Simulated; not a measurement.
# Cs2Cd8As6, a composed functional: a self-consistent calculation at fixed positions

Program: an electronic-structure code (development build), plane waves with its own PAW datasets. The cell is a slab in vacuum. It was generated, and needn't be a real material.

## Input

Lengths are in Å, energies in eV and positions fractional. Keys for the starting density, mixing and convergence are left out.

```yaml
crystal:
  lattice:
    - [4.510114, 0.0, 0.0]
    - [-0.057014, -4.534381, 0.0]
    - [0.0, 0.0, 33.856683]
  atoms:
    - { symbol: Cs, position: [0.932285, 0.032901, 0.19311] }
    - { symbol: Cs, position: [0.91421, 0.112252, 0.517394] }
    - { symbol: Cd, position: [0.435822, 0.984485, 0.076034] }
    - { symbol: Cd, position: [0.427373, 0.015269, 0.403948] }
    - { symbol: Cd, position: [0.982018, 0.565217, 0.075693] }
    - { symbol: Cd, position: [0.893461, 0.593154, 0.397185] }
    - { symbol: Cd, position: [0.449261, 0.020141, 0.298453] }
    - { symbol: Cd, position: [0.370275, 0.074873, 0.621094] }
    - { symbol: Cd, position: [0.967991, 0.529737, 0.295833] }
    - { symbol: Cd, position: [0.90441, 0.570937, 0.625653] }
    - { symbol: As, position: [0.455644, 0.489007, 0.116365] }
    - { symbol: As, position: [0.402198, 0.585382, 0.433749] }
    - { symbol: As, position: [0.469957, 0.536139, 0.263366] }
    - { symbol: As, position: [0.414366, 0.564912, 0.578207] }
    - { symbol: As, position: [0.021177, 0.077632, 0.025048] }
    - { symbol: As, position: [0.896553, 0.062081, 0.344923] }
kpoints:
  mp_grid: { grid: [4, 4, 1], shift: [0.0, 0.5, 0.0] }
magnetization:
  spin_polarized: false
scf:
  occupations: { method: fermi_dirac }
  lower_state_search: "off"
hamiltonian:
  pseudopotentials: { kind: paw }
  xc: { exchange: pbe, correlation: none }
basis:
  ecutwfc: 420
```

## Result

- Free energy: -105527.2490 eV per cell, -6595.4531 eV per atom (its zero depends on the PAW datasets)
- Energy extrapolated to zero smearing: -105527.1334 eV per cell
- Valence electrons: 268
- k-points at the start of the run: 8
- Spin: not polarised

Electrons near each atom are the smooth valence density's integral over a sphere (radii in Å: Cs 1.40, Cd 1.40, As 1.40). The spheres may overlap, only waves up to 11 Å⁻¹ are summed, and the values aren't ionic charges.

| Atom | Electrons |
|---|---|
| Cs 1 | 6.65 |
| Cs 2 | 6.66 |
| Cd 3 | 18.84 |
| Cd 4 | 18.97 |
| Cd 5 | 18.80 |
| Cd 6 | 18.84 |
| Cd 7 | 18.91 |
| Cd 8 | 18.68 |
| Cd 9 | 18.89 |
| Cd 10 | 18.64 |
| As 11 | 14.06 |
| As 12 | 14.42 |
| As 13 | 14.28 |
| As 14 | 14.01 |
| As 15 | 13.77 |
| As 16 | 14.17 |

Long-wave Fourier components of the smooth valence density, as its integral over the cell times exp(-iG·r), in electrons:

| h k l | d, Å | Re | Im |
|---|---|---|---|
| 0 0 1 | 33.857 | -53.3 | -97.7 |
| 0 0 2 | 16.928 | 19.1 | -24.0 |
| 0 0 3 | 11.286 | 74.8 | -22.8 |
| 0 0 4 | 8.464 | -64.0 | -69.9 |
| 0 0 5 | 6.771 | 8.61 | -53.4 |
| 0 0 6 | 5.643 | -68.6 | 38.7 |
| 0 0 7 | 4.837 | 9.57 | -6.30 |
| 0 1 0 | 4.534 | -11.3 | 14.6 |
| 1 0 0 | 4.510 | -11.5 | -14.8 |
| 0 1 1 | 4.494 | 18.3 | -7.94 |
| 0 1 -1 | 4.494 | 5.48 | -11.3 |
| 1 0 1 | 4.470 | 19.1 | 5.25 |
| 1 0 -1 | 4.470 | 13.2 | -8.07 |
| 0 1 2 | 4.380 | 4.67 | 19.9 |

This state isn't known to be the ground state.
